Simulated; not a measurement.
# Ge6Lu6Ir4, BLYP: a self-consistent calculation at fixed positions

Program: an electronic-structure code (development build), plane waves with its own PAW datasets. The cell is strained, with displaced atoms. It was generated, and needn't be a real material.

## Input

Lengths are in Å, energies in eV and positions fractional. Keys for the starting density, mixing and convergence are left out.

```yaml
crystal:
  lattice:
    - [4.344755, -0.104046, 0.026272]
    - [2.296683, -5.208534, 0.018798]
    - [-0.086171, 0.015543, -14.032958]
  atoms:
    - { symbol: Ge, position: [0.831276, 0.310375, 0.760533] }
    - { symbol: Ge, position: [0.143162, 0.681233, 0.249259] }
    - { symbol: Lu, position: [0.408259, 0.179358, 0.883481] }
    - { symbol: Lu, position: [0.593499, 0.829164, 0.389904] }
    - { symbol: Lu, position: [0.572158, 0.836336, 0.113823] }
    - { symbol: Lu, position: [0.401096, 0.162349, 0.604072] }
    - { symbol: Ir, position: [0.715681, 0.588632, 0.894328] }
    - { symbol: Ir, position: [0.281525, 0.39724, 0.403842] }
    - { symbol: Ir, position: [0.328666, 0.38481, 0.101371] }
    - { symbol: Ir, position: [0.723825, 0.598538, 0.592865] }
    - { symbol: Ge, position: [0.069701, 0.757864, 0.9602] }
    - { symbol: Ge, position: [0.863419, 0.253007, 0.458164] }
    - { symbol: Ge, position: [0.87987, 0.248918, 0.035887] }
    - { symbol: Ge, position: [0.162822, 0.747727, 0.533171] }
    - { symbol: Lu, position: [0.177989, 0.699479, 0.745638] }
    - { symbol: Lu, position: [0.810676, 0.302266, 0.245687] }
kpoints:
  mp_grid: { grid: [5, 4, 2], shift: [0.5, 0.0, 0.5] }
magnetization:
  spin_polarized: false
scf:
  occupations: { method: gaussian, width: 0.0518 }
  lower_state_search: "off"
hamiltonian:
  pseudopotentials: { kind: paw }
  xc: blyp
basis:
  ecutwfc: 420
```

## Result

- Free energy: -162221.3330 eV per cell, -10138.8333 eV per atom (its zero depends on the PAW datasets)
- Energy extrapolated to zero smearing: -162221.3289 eV per cell
- Valence electrons: 302
- k-points at the start of the run: 20
- Spin: not polarised

Electrons near each atom are the smooth valence density's integral over a sphere (radii in Å: Ge 1.40, Lu 1.40, Ir 1.40). The spheres may overlap, only waves up to 11 Å⁻¹ are summed, and the values aren't ionic charges.

| Atom | Electrons |
|---|---|
| Ge 1 | 13.34 |
| Ge 2 | 13.25 |
| Lu 3 | 22.93 |
| Lu 4 | 22.94 |
| Lu 5 | 22.90 |
| Lu 6 | 22.91 |
| Ir 7 | 16.24 |
| Ir 8 | 16.23 |
| Ir 9 | 16.18 |
| Ir 10 | 16.17 |
| Ge 11 | 13.29 |
| Ge 12 | 13.38 |
| Ge 13 | 13.32 |
| Ge 14 | 13.37 |
| Lu 15 | 22.93 |
| Lu 16 | 22.96 |

Long-wave Fourier components of the smooth valence density, as its integral over the cell times exp(-iG·r), in electrons:

| h k l | d, Å | Re | Im |
|---|---|---|---|
| 0 0 1 | 14.032 | -1.73 | -0.77 |
| 0 0 2 | 7.016 | 9.82 | 1.85 |
| 0 1 0 | 5.152 | -26.5 | -2.83 |
| 0 1 -1 | 4.839 | 1.03 | -3.18 |
| 0 1 1 | 4.834 | -0.88 | -4.86 |
| 0 0 3 | 4.677 | -12.5 | -0.37 |
| 0 1 -2 | 4.156 | 13.7 | 2.42 |
| 0 1 2 | 4.149 | 17.7 | -4.35 |
| 1 1 0 | 4.071 | -15.4 | 0.94 |
| 1 0 0 | 3.933 | -20.2 | 2.01 |
| 1 1 -1 | 3.922 | 14.8 | 3.61 |
| 1 1 1 | 3.897 | -10.5 | 2.40 |
| 1 0 -1 | 3.797 | -21.6 | 2.13 |
| 1 0 1 | 3.777 | 25.3 | 8.43 |

This state isn't known to be the ground state.
